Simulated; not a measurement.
# F6MnMg, LDA with spin-orbit coupling: a self-consistent calculation at fixed positions

Program: an electronic-structure code (development build), plane waves with its own PAW datasets. The cell is a known structure type with other elements put in, at an estimated volume. It was generated, and needn't be a real material.

## Input

Lengths are in Å, energies in eV and positions fractional. Keys for the starting density, mixing and convergence are left out.

```yaml
crystal:
  lattice:
    - [5.00759989, 0.0, 0.0]
    - [-2.50379994, 4.33671027, 0.0]
    - [0.0, -2.89113715, 4.64335756]
  atoms:
    - { symbol: F, position: [0.2385, 0.857, 0.7855] }
    - { symbol: F, position: [0.9285, 0.167, 0.7855] }
    - { symbol: F, position: [0.6185, 0.547, 0.7855] }
    - { symbol: F, position: [0.7615, 0.143, 0.2145] }
    - { symbol: F, position: [0.0715, 0.833, 0.2145] }
    - { symbol: F, position: [0.3815, 0.453, 0.2145] }
    - { symbol: Mn, position: [0.0, 0.0, 0.0], spin: 4.5, spin_axis: [0.0, -0.52856, 0.8489] }
    - { symbol: Mg, position: [0.5, 0.0, 0.5] }
kpoints:
  mp_grid: { grid: [4, 5, 4], shift: [0.0, 0.5, 0.5] }
magnetization:
  noncollinear: true
  spin_orbit: true
scf:
  occupations: { method: fermi_dirac }
hamiltonian:
  pseudopotentials: { kind: paw_fr }
  xc: lda
basis:
  ecutwfc: 420
```

## Result

- Free energy: -10510.0425 eV per cell, -1313.7553 eV per atom (its zero depends on the PAW datasets)
- Energy extrapolated to zero smearing: -10510.0424 eV per cell
- Valence electrons: 67
- k-points at the start of the run: 40
- Spin: spinor wavefunctions
- Total spin moment of the cell: about (0.0, -1.6, 2.5) μB

Electrons near each atom are the smooth valence density's integral over a sphere (radii in Å: F 0.96, Mn 1.40, Mg 1.40). The spheres may overlap, only waves up to 11 Å⁻¹ are summed, and the values aren't ionic charges. The spin moments are the program's own, under a smooth weight round each atom that overlaps its neighbours', so an atom can show some of a neighbour's spin and they needn't add up to the total.

| Atom | Electrons | Spin moment (x, y, z), μB |
|---|---|---|
| F 1 | 6.67 | 0.00, -0.11, 0.18 |
| F 2 | 6.67 | 0.00, -0.11, 0.18 |
| F 3 | 6.67 | 0.00, -0.11, 0.18 |
| F 4 | 6.67 | 0.00, -0.11, 0.18 |
| F 5 | 6.67 | 0.00, -0.11, 0.18 |
| F 6 | 6.67 | 0.00, -0.11, 0.18 |
| Mn 7 | 16.05 | 0.00, -1.35, 2.17 |
| Mg 8 | 8.89 | 0.00, 0.00, 0.01 |

Long-wave Fourier components of the smooth valence density, as its integral over the cell times exp(-iG·r), in electrons:

| h k l | d, Å | Re | Im |
|---|---|---|---|
| 0 0 1 | 4.643 | 12.6 | 0.00 |
| 1 0 0 | 4.141 | 6.83 | 0.00 |
| 1 -1 0 | 4.141 | 6.83 | 0.00 |
| 0 1 -1 | 4.141 | 6.83 | 0.00 |
| 0 1 0 | 3.681 | 20.6 | 0.00 |
| 1 0 -1 | 3.681 | 20.6 | 0.00 |
| 1 -1 1 | 3.681 | 20.6 | 0.00 |
| 1 0 1 | 2.715 | 15.6 | 0.00 |
| 1 -1 -1 | 2.715 | 15.6 | 0.00 |
| 0 1 -2 | 2.715 | 15.6 | 0.00 |
| 1 1 -1 | 2.504 | 1.31 | 0.00 |
| 1 -2 1 | 2.504 | 1.31 | 0.00 |
| 2 -1 0 | 2.504 | 1.31 | 0.00 |
| 0 1 1 | 2.344 | 0.68 | 0.00 |

This state isn't known to be the ground state.
